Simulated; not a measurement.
# As2Sb2O8, r2SCAN: a self-consistent calculation at fixed positions

Program: an electronic-structure code (development build), plane waves with its own PAW datasets. The cell is disordered. It was generated, and needn't be a real material.

## Input

Lengths are in Å, energies in eV and positions fractional. Keys for the starting density, mixing and convergence are left out.

```yaml
crystal:
  lattice:
    - [6.517003, -0.462232, 0.056809]
    - [-0.536441, 4.736699, -0.605819]
    - [0.098761, 0.488654, 5.683003]
  atoms:
    - { symbol: As, position: [0.842876, 0.103853, 0.9219] }
    - { symbol: As, position: [0.505036, 0.061821, 0.585403] }
    - { symbol: Sb, position: [0.016744, 0.924021, 0.453614] }
    - { symbol: Sb, position: [0.389358, 0.901917, 0.082592] }
    - { symbol: O, position: [0.445952, 0.52137, 0.758051] }
    - { symbol: O, position: [0.79022, 0.290133, 0.32648] }
    - { symbol: O, position: [0.766926, 0.580378, 0.777664] }
    - { symbol: O, position: [0.022899, 0.434351, 0.631234] }
    - { symbol: O, position: [0.496128, 0.434403, 0.219741] }
    - { symbol: O, position: [0.297913, 0.597753, 0.455694] }
    - { symbol: O, position: [0.993786, 0.690073, 0.029408] }
    - { symbol: O, position: [0.103809, 0.374449, 0.200007] }
kpoints:
  mp_grid: { grid: [3, 4, 3], shift: [0.0, 0.5, 0.5] }
magnetization:
  spin_polarized: false
scf:
  occupations: { method: methfessel_paxton, width: 0.2612 }
  lower_state_search: "off"
hamiltonian:
  pseudopotentials: { kind: paw }
  xc: r2scan
basis:
  ecutwfc: 500
```

## Result

- Free energy: -27242.9996 eV per cell, -2270.2500 eV per atom (its zero depends on the PAW datasets)
- Energy extrapolated to zero smearing: -27242.9946 eV per cell
- Valence electrons: 108
- k-points at the start of the run: 18
- Spin: not polarised

Electrons near each atom are the smooth valence density's integral over a sphere (radii in Å: As 1.40, Sb 1.40, O 0.95). The spheres may overlap, only waves up to 11 Å⁻¹ are summed, and the values aren't ionic charges.

| Atom | Electrons |
|---|---|
| As 1 | 13.43 |
| As 2 | 13.50 |
| Sb 3 | 12.61 |
| Sb 4 | 12.64 |
| O 5 | 5.28 |
| O 6 | 5.28 |
| O 7 | 5.26 |
| O 8 | 5.32 |
| O 9 | 5.28 |
| O 10 | 5.28 |
| O 11 | 5.32 |
| O 12 | 5.29 |

Long-wave Fourier components of the smooth valence density, as its integral over the cell times exp(-iG·r), in electrons:

| h k l | d, Å | Re | Im |
|---|---|---|---|
| 1 0 0 | 6.424 | 1.93 | 1.65 |
| 0 0 1 | 5.699 | -2.97 | -0.03 |
| 0 1 0 | 4.721 | 9.74 | -2.15 |
| 1 0 1 | 4.289 | -10.6 | 3.26 |
| 1 0 -1 | 4.237 | 12.1 | 9.20 |
| 1 -1 0 | 4.184 | -15.6 | 4.20 |
| 0 1 -1 | 3.710 | -0.01 | 1.98 |
| 0 1 1 | 3.566 | 0.40 | 3.22 |
| 1 1 0 | 3.512 | 9.76 | 4.19 |
| 1 -1 1 | 3.445 | -3.92 | 8.30 |
| 1 -1 -1 | 3.305 | -0.20 | 5.92 |
| 2 0 0 | 3.212 | 22.9 | 19.3 |
| 1 1 -1 | 3.021 | 4.24 | -1.52 |
| 1 1 1 | 2.959 | -1.19 | -14.5 |

This state isn't known to be the ground state.
